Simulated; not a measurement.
# Ba3Cd2Sb4, r2SCAN with spin-orbit coupling: a self-consistent calculation at fixed positions

Program: an electronic-structure code (development build), plane waves with its own PAW datasets. The cell is a known structure type with other elements put in, at an estimated volume. It was generated, and needn't be a real material.

## Input

Lengths are in Å, energies in eV and positions fractional. Keys for the starting density, mixing and convergence are left out.

```yaml
crystal:
  lattice:
    - [0.0, 4.823555, 0.0]
    - [9.071784, -2.411777, 0.0]
    - [3.046266, 0.0, -7.125684]
  atoms:
    - { symbol: Ba, position: [0.1437, 0.2874, 0.41856] }
    - { symbol: Ba, position: [0.8563, 0.7126, 0.58144] }
    - { symbol: Ba, position: [0.0, 0.0, 0.0] }
    - { symbol: Cd, position: [0.32838, 0.65676, 0.96341] }
    - { symbol: Cd, position: [0.67162, 0.34324, 0.03659] }
    - { symbol: Sb, position: [0.20638, 0.41276, 0.83267] }
    - { symbol: Sb, position: [0.79362, 0.58724, 0.16733] }
    - { symbol: Sb, position: [0.48895, 0.9779, 0.67972] }
    - { symbol: Sb, position: [0.51105, 0.0221, 0.32028] }
kpoints:
  mp_grid: { grid: [4, 2, 3], shift: [0.5, 0.5, 0.0] }
magnetization:
  noncollinear: true
  spin_orbit: true
scf:
  occupations: { method: fermi_dirac }
hamiltonian:
  pseudopotentials: { kind: paw_fr }
  xc: r2scan
basis:
  ecutwfc: 500
```

## Result

- Free energy: -60334.9233 eV per cell, -6703.8804 eV per atom (its zero depends on the PAW datasets)
- Energy extrapolated to zero smearing: -60334.9155 eV per cell
- Valence electrons: 130
- k-points at the start of the run: 12
- Spin: spinor wavefunctions, with every site's spin moment under 0.01 μB

Electrons near each atom are the smooth valence density's integral over a sphere (radii in Å: Ba 1.40, Cd 1.40, Sb 1.40). The spheres may overlap, only waves up to 11 Å⁻¹ are summed, and the values aren't ionic charges.

| Atom | Electrons |
|---|---|
| Ba 1 | 7.34 |
| Ba 2 | 7.34 |
| Ba 3 | 7.36 |
| Cd 4 | 18.82 |
| Cd 5 | 18.82 |
| Sb 6 | 13.26 |
| Sb 7 | 13.26 |
| Sb 8 | 13.26 |
| Sb 9 | 13.26 |

Long-wave Fourier components of the smooth valence density, as its integral over the cell times exp(-iG·r), in electrons:

| h k l | d, Å | Re | Im |
|---|---|---|---|
| 0 1 0 | 8.341 | -12.5 | 0.00 |
| 0 0 1 | 7.126 | 31.9 | 0.00 |
| 0 1 1 | 6.927 | -37.1 | 0.00 |
| 1 0 0 | 4.634 | -19.3 | 0.00 |
| 1 -1 0 | 4.634 | -19.3 | 0.00 |
| 0 1 -1 | 4.598 | -25.3 | 0.00 |
| 0 2 1 | 4.440 | -16.3 | 0.00 |
| 0 2 0 | 4.171 | 15.1 | 0.00 |
| 1 0 1 | 4.094 | 19.7 | 0.00 |
| 1 -1 -1 | 4.094 | 19.7 | 0.00 |
| 0 1 2 | 3.872 | -7.31 | 0.00 |
| 1 0 -1 | 3.704 | -23.9 | 0.00 |
| 1 -1 1 | 3.704 | -23.9 | 0.00 |
| 1 1 1 | 3.647 | 31.2 | 0.00 |

This state isn't known to be the ground state.
